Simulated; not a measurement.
# Hf2Al4C5, r2SCAN: a self-consistent calculation at fixed positions

Program: an electronic-structure code (development build), plane waves with its own PAW datasets. The cell is a known structure type with other elements put in, then strained and with its atoms displaced. It was generated, and needn't be a real material.

## Input

Lengths are in Å, energies in eV and positions fractional. Keys for the starting density, mixing and convergence are left out.

```yaml
crystal:
  lattice:
    - [3.4482, 0.062384, 0.1276]
    - [-1.670073, 2.956779, -0.045908]
    - [-1.181764, 1.049692, 13.434506]
  atoms:
    - { symbol: Hf, position: [0.607737, 0.35037, 0.892144] }
    - { symbol: Al, position: [0.169878, 0.847455, 0.525561] }
    - { symbol: Al, position: [0.352027, 0.632141, 0.048988] }
    - { symbol: C, position: [0.988415, 0.989689, 0.99857] }
    - { symbol: C, position: [0.284568, 0.757019, 0.803515] }
    - { symbol: Al, position: [0.071697, 0.933085, 0.205525] }
    - { symbol: Hf, position: [0.91109, 0.091742, 0.696814] }
    - { symbol: C, position: [0.561275, 0.470383, 0.595395] }
    - { symbol: C, position: [0.409748, 0.57393, 0.199825] }
    - { symbol: Al, position: [0.438571, 0.567239, 0.350478] }
    - { symbol: C, position: [0.130568, 0.881243, 0.379811] }
kpoints:
  mp_grid: { grid: [6, 6, 2], shift: [0.5, 0.0, 0.5] }
magnetization:
  spin_polarized: false
scf:
  occupations: { method: fermi_dirac }
  lower_state_search: "off"
hamiltonian:
  pseudopotentials: { kind: paw }
  xc: r2scan
basis:
  ecutwfc: 500
```

## Result

- Free energy: -34890.1775 eV per cell, -3171.8343 eV per atom (its zero depends on the PAW datasets)
- Energy extrapolated to zero smearing: -34890.1438 eV per cell
- Valence electrons: 84
- k-points at the start of the run: 36
- Spin: not polarised

Electrons near each atom are the smooth valence density's integral over a sphere (radii in Å: Hf 1.40, Al 1.40, C 1.06). The spheres may overlap, only waves up to 11 Å⁻¹ are summed, and the values aren't ionic charges.

| Atom | Electrons |
|---|---|
| Hf 1 | 24.13 |
| Al 2 | 2.50 |
| Al 3 | 2.73 |
| C 4 | 3.87 |
| C 5 | 3.84 |
| Al 6 | 2.79 |
| Hf 7 | 23.97 |
| C 8 | 3.80 |
| C 9 | 4.10 |
| Al 10 | 2.87 |
| C 11 | 3.99 |

Long-wave Fourier components of the smooth valence density, as the integral over the cell of the density times exp(-iG·r), in electrons:

| h k l | d, Å | Re | Im |
|---|---|---|---|
| 0 0 1 | 13.463 | 10.8 | 34.0 |
| 0 0 2 | 6.732 | -12.9 | 7.94 |
| 0 0 3 | 4.488 | 8.96 | 8.47 |
| 0 0 4 | 3.366 | -12.8 | 23.7 |
| 1 0 0 | 3.035 | 0.28 | 14.3 |
| 0 1 0 | 2.976 | 3.96 | -17.2 |
| 1 0 -1 | 2.963 | 3.47 | 0.49 |
| 0 1 1 | 2.959 | 7.76 | -0.39 |
| 1 0 1 | 2.958 | -29.7 | 9.57 |
| 1 -1 0 | 2.930 | 10.1 | -2.78 |
| 1 -1 -1 | 2.915 | 0.50 | -17.6 |
| 0 1 -1 | 2.856 | -27.8 | -14.1 |
| 1 -1 1 | 2.813 | -5.54 | -10.3 |
| 0 1 2 | 2.811 | -5.06 | -11.4 |

This state isn't known to be the ground state.
